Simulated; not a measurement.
# I6Si2, a composed functional: a self-consistent calculation at fixed positions

Program: an electronic-structure code (development build), plane waves with its own PAW datasets. The cell is strained, with displaced atoms. It was generated, and needn't be a real material.

## Input

Lengths are in Å, energies in eV and positions fractional. Keys for the starting density, mixing and convergence are left out.

```yaml
crystal:
  lattice:
    - [7.308206, 0.013867, -0.038395]
    - [-3.642094, 6.21084, -0.037447]
    - [-3.689896, 1.997863, 7.393623]
  atoms:
    - { symbol: I, position: [0.407431, 0.226107, 0.264835] }
    - { symbol: I, position: [0.786334, 0.923431, 0.271448] }
    - { symbol: I, position: [0.067398, 0.635373, 0.228329] }
    - { symbol: I, position: [0.605439, 0.786552, 0.757697] }
    - { symbol: I, position: [0.204789, 0.071039, 0.759475] }
    - { symbol: I, position: [0.95882, 0.382021, 0.767629] }
    - { symbol: Si, position: [0.067686, 0.936333, 0.149914] }
    - { symbol: Si, position: [0.941953, 0.065487, 0.847265] }
kpoints:
  mp_grid: { grid: [2, 2, 1], shift: [0, 0, 0] }
magnetization:
  spin_polarized: false
scf:
  occupations: { method: methfessel_paxton, width: 0.0489 }
hamiltonian:
  pseudopotentials: { kind: paw }
  xc: { exchange: pbesol, correlation: pbesol, exx: { coeff: 0.322 } }
basis:
  ecutwfc: 420
```

## Result

The hybrid ran on the mesh above. Its free energy and density were then corrected to a 3×3×3 mesh, by adding the change that a PBEsol run showed between the two meshes.

- Free energy: -46052.7862 eV per cell, -5756.5983 eV per atom (its zero depends on the PAW datasets)
- Valence electrons: 110
- k-points at the start of the run: 4
- Spin: not polarised

Electrons near each atom are the smooth valence density's integral over a sphere (radii in Å: I 1.40, Si 1.40). The spheres may overlap, only waves up to 11 Å⁻¹ are summed, and the values aren't ionic charges.

| Atom | Electrons |
|---|---|
| I 1 | 15.16 |
| I 2 | 15.10 |
| I 3 | 15.47 |
| I 4 | 15.22 |
| I 5 | 15.22 |
| I 6 | 15.43 |
| Si 7 | 4.29 |
| Si 8 | 4.50 |

Long-wave Fourier components of the smooth valence density, as its integral over the cell times exp(-iG·r), in electrons:

| h k l | d, Å | Re | Im |
|---|---|---|---|
| 0 0 1 | 7.392 | 5.69 | 0.18 |
| 1 -1 -1 | 6.051 | 18.7 | -1.13 |
| 1 0 0 | 6.040 | 16.3 | -1.19 |
| 0 1 0 | 6.015 | 16.6 | 1.30 |
| 1 0 -1 | 5.528 | 6.59 | -4.39 |
| 1 -1 0 | 5.471 | 9.01 | 0.84 |
| 0 1 1 | 5.381 | 5.91 | 1.37 |
| 0 1 -1 | 4.176 | -6.64 | 0.74 |
| 1 -1 -2 | 4.159 | 0.02 | -6.19 |
| 1 0 1 | 4.128 | 5.35 | 0.33 |
| 0 0 2 | 3.696 | -70.2 | 7.29 |
| 1 0 -2 | 3.660 | -5.02 | 2.92 |
| 2 -1 -1 | 3.654 | -27.0 | -3.11 |
| 1 -1 1 | 3.625 | -17.8 | 0.29 |

This state isn't known to be the ground state.
